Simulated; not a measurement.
# Sn6Lu6Ru4, r2SCAN: a self-consistent calculation at fixed positions

Program: an electronic-structure code (development build), plane waves with its own PAW datasets. The cell is a known structure type with other elements put in, then strained and with its atoms displaced. It was generated, and needn't be a real material.

## Input

Lengths are in Å, energies in eV and positions fractional. Keys for the starting density, mixing and convergence are left out.

```yaml
crystal:
  lattice:
    - [4.702928, -0.013461, 0.05014]
    - [2.367547, -5.46067, -0.002728]
    - [-0.164458, -0.076317, -14.762572]
  atoms:
    - { symbol: Sn, position: [0.880145, 0.36994, 0.760507] }
    - { symbol: Sn, position: [0.063659, 0.755799, 0.269033] }
    - { symbol: Lu, position: [0.40987, 0.205602, 0.861131] }
    - { symbol: Lu, position: [0.585347, 0.828558, 0.374356] }
    - { symbol: Lu, position: [0.609492, 0.798512, 0.095028] }
    - { symbol: Lu, position: [0.415765, 0.136599, 0.608623] }
    - { symbol: Ru, position: [0.706343, 0.617748, 0.895217] }
    - { symbol: Ru, position: [0.330551, 0.390893, 0.40653] }
    - { symbol: Ru, position: [0.285791, 0.395848, 0.127653] }
    - { symbol: Ru, position: [0.635243, 0.650644, 0.585799] }
    - { symbol: Sn, position: [0.134432, 0.711516, 0.964106] }
    - { symbol: Sn, position: [0.904302, 0.243399, 0.472188] }
    - { symbol: Sn, position: [0.879598, 0.280873, 0.045539] }
    - { symbol: Sn, position: [0.133102, 0.760537, 0.527849] }
    - { symbol: Lu, position: [0.094848, 0.765957, 0.725781] }
    - { symbol: Lu, position: [0.834728, 0.267515, 0.2592] }
kpoints:
  mp_grid: { grid: [4, 4, 2], shift: [0.0, 0.5, 0.0] }
magnetization:
  spin_polarized: false
scf:
  occupations: { method: gaussian, width: 0.0729 }
  lower_state_search: "off"
hamiltonian:
  pseudopotentials: { kind: paw }
  xc: r2scan
basis:
  ecutwfc: 500
```

## Result

- Free energy: -148260.6572 eV per cell, -9266.2911 eV per atom (its zero depends on the PAW datasets)
- Energy extrapolated to zero smearing: -148260.6427 eV per cell
- Valence electrons: 298
- k-points at the start of the run: 16
- Spin: not polarised

Electrons near each atom are the smooth valence density's integral over a sphere (radii in Å: Sn 1.40, Lu 1.40, Ru 1.40). The spheres may overlap, only waves up to 11 Å⁻¹ are summed, and the values aren't ionic charges.

| Atom | Electrons |
|---|---|
| Sn 1 | 12.60 |
| Sn 2 | 12.54 |
| Lu 3 | 22.78 |
| Lu 4 | 22.86 |
| Lu 5 | 22.75 |
| Lu 6 | 22.84 |
| Ru 7 | 15.27 |
| Ru 8 | 15.10 |
| Ru 9 | 15.03 |
| Ru 10 | 15.31 |
| Sn 11 | 12.43 |
| Sn 12 | 12.48 |
| Sn 13 | 12.36 |
| Sn 14 | 12.66 |
| Lu 15 | 22.76 |
| Lu 16 | 22.81 |

Long-wave Fourier components of the smooth valence density, as its integral over the cell times exp(-iG·r), in electrons:

| h k l | d, Å | Re | Im |
|---|---|---|---|
| 0 0 1 | 14.759 | -9.80 | -0.25 |
| 0 0 2 | 7.380 | 0.63 | 0.96 |
| 0 1 0 | 5.454 | -14.0 | 8.96 |
| 0 1 1 | 5.133 | -18.8 | 0.52 |
| 0 1 -1 | 5.098 | -12.4 | -3.80 |
| 0 0 3 | 4.920 | 1.50 | -2.60 |
| 0 1 2 | 4.408 | 7.79 | 3.18 |
| 0 1 -2 | 4.364 | -10.0 | 17.0 |
| 1 1 0 | 4.327 | -25.0 | -0.98 |
| 1 0 0 | 4.309 | -13.6 | 7.17 |
| 1 1 -1 | 4.171 | 7.70 | 8.68 |
| 1 0 -1 | 4.163 | -21.6 | 9.52 |
| 1 1 1 | 4.135 | -21.4 | -9.99 |
| 1 0 1 | 4.109 | 30.1 | 8.55 |

This state isn't known to be the ground state.
